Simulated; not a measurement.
# Li9Al4, PBE: a self-consistent calculation at fixed positions

Program: an electronic-structure code (development build), plane waves with its own PAW datasets. The cell is strained, with displaced atoms. It was generated, and needn't be a real material.

## Input

Lengths are in Å, energies in eV and positions fractional. Keys for the starting density, mixing and convergence are left out.

```yaml
crystal:
  lattice:
    - [-0.139039, 4.555555, 0.189447]
    - [-8.139568, -1.814883, 5.185344]
    - [1.638146, 0.166892, 5.176185]
  atoms:
    - { symbol: Li, position: [0.746552, 0.529287, 0.846728] }
    - { symbol: Li, position: [0.202495, 0.45968, 0.143143] }
    - { symbol: Al, position: [0.836891, 0.697137, 0.239268] }
    - { symbol: Al, position: [0.148384, 0.314566, 0.766223] }
    - { symbol: Li, position: [0.918777, 0.837781, 0.652252] }
    - { symbol: Li, position: [0.09692, 0.159222, 0.356026] }
    - { symbol: Li, position: [0.541938, 0.08054, 0.674018] }
    - { symbol: Li, position: [0.440031, 0.916482, 0.332132] }
    - { symbol: Al, position: [0.632898, 0.228956, 0.086705] }
    - { symbol: Al, position: [0.401828, 0.762158, 0.933864] }
    - { symbol: Li, position: [0.727254, 0.383723, 0.510315] }
    - { symbol: Li, position: [0.299373, 0.62695, 0.540148] }
    - { symbol: Li, position: [0.026037, 0.006538, 0.997881] }
kpoints:
  mp_grid: { grid: [4, 2, 4], shift: [0.5, 0.5, 0.0] }
magnetization:
  spin_polarized: false
scf:
  occupations: { method: fermi_dirac }
  lower_state_search: "off"
hamiltonian:
  pseudopotentials: { kind: paw }
  xc: pbe
basis:
  ecutwfc: 420
```

## Result

- Free energy: -3993.8901 eV per cell, -307.2223 eV per atom (its zero depends on the PAW datasets)
- Energy extrapolated to zero smearing: -3993.8364 eV per cell
- Valence electrons: 39
- k-points at the start of the run: 16
- Spin: not polarised

Electrons near each atom are the smooth valence density's integral over a sphere (radii in Å: Li 1.40, Al 1.40). The spheres may overlap, only waves up to 11 Å⁻¹ are summed, and the values aren't ionic charges.

| Atom | Electrons |
|---|---|
| Li 1 | 2.62 |
| Li 2 | 2.60 |
| Al 3 | 1.87 |
| Al 4 | 1.90 |
| Li 5 | 2.67 |
| Li 6 | 2.68 |
| Li 7 | 2.57 |
| Li 8 | 2.60 |
| Al 9 | 1.88 |
| Al 10 | 1.90 |
| Li 11 | 2.71 |
| Li 12 | 2.68 |
| Li 13 | 2.58 |

Long-wave Fourier components of the smooth valence density, as its integral over the cell times exp(-iG·r), in electrons:

| h k l | d, Å | Re | Im |
|---|---|---|---|
| 0 1 0 | 9.396 | -0.19 | -0.01 |
| 0 0 1 | 5.237 | -1.17 | 0.81 |
| 0 1 1 | 5.180 | -0.96 | -0.98 |
| 0 2 0 | 4.698 | 1.62 | 0.10 |
| 1 0 0 | 4.496 | 0.83 | -0.30 |
| 1 -1 0 | 4.330 | -0.55 | -0.11 |
| 0 1 -1 | 4.141 | 0.65 | 0.47 |
| 0 2 1 | 4.058 | 2.19 | 0.39 |
| 1 1 0 | 3.828 | 0.43 | -1.46 |
| 1 0 1 | 3.592 | -1.70 | -0.68 |
| 1 -2 0 | 3.539 | 1.45 | -0.89 |
| 1 1 1 | 3.414 | -2.17 | 1.00 |
| 1 -1 -1 | 3.377 | -0.20 | 0.09 |
| 1 -1 1 | 3.299 | 6.16 | 0.28 |

This state isn't known to be the ground state.
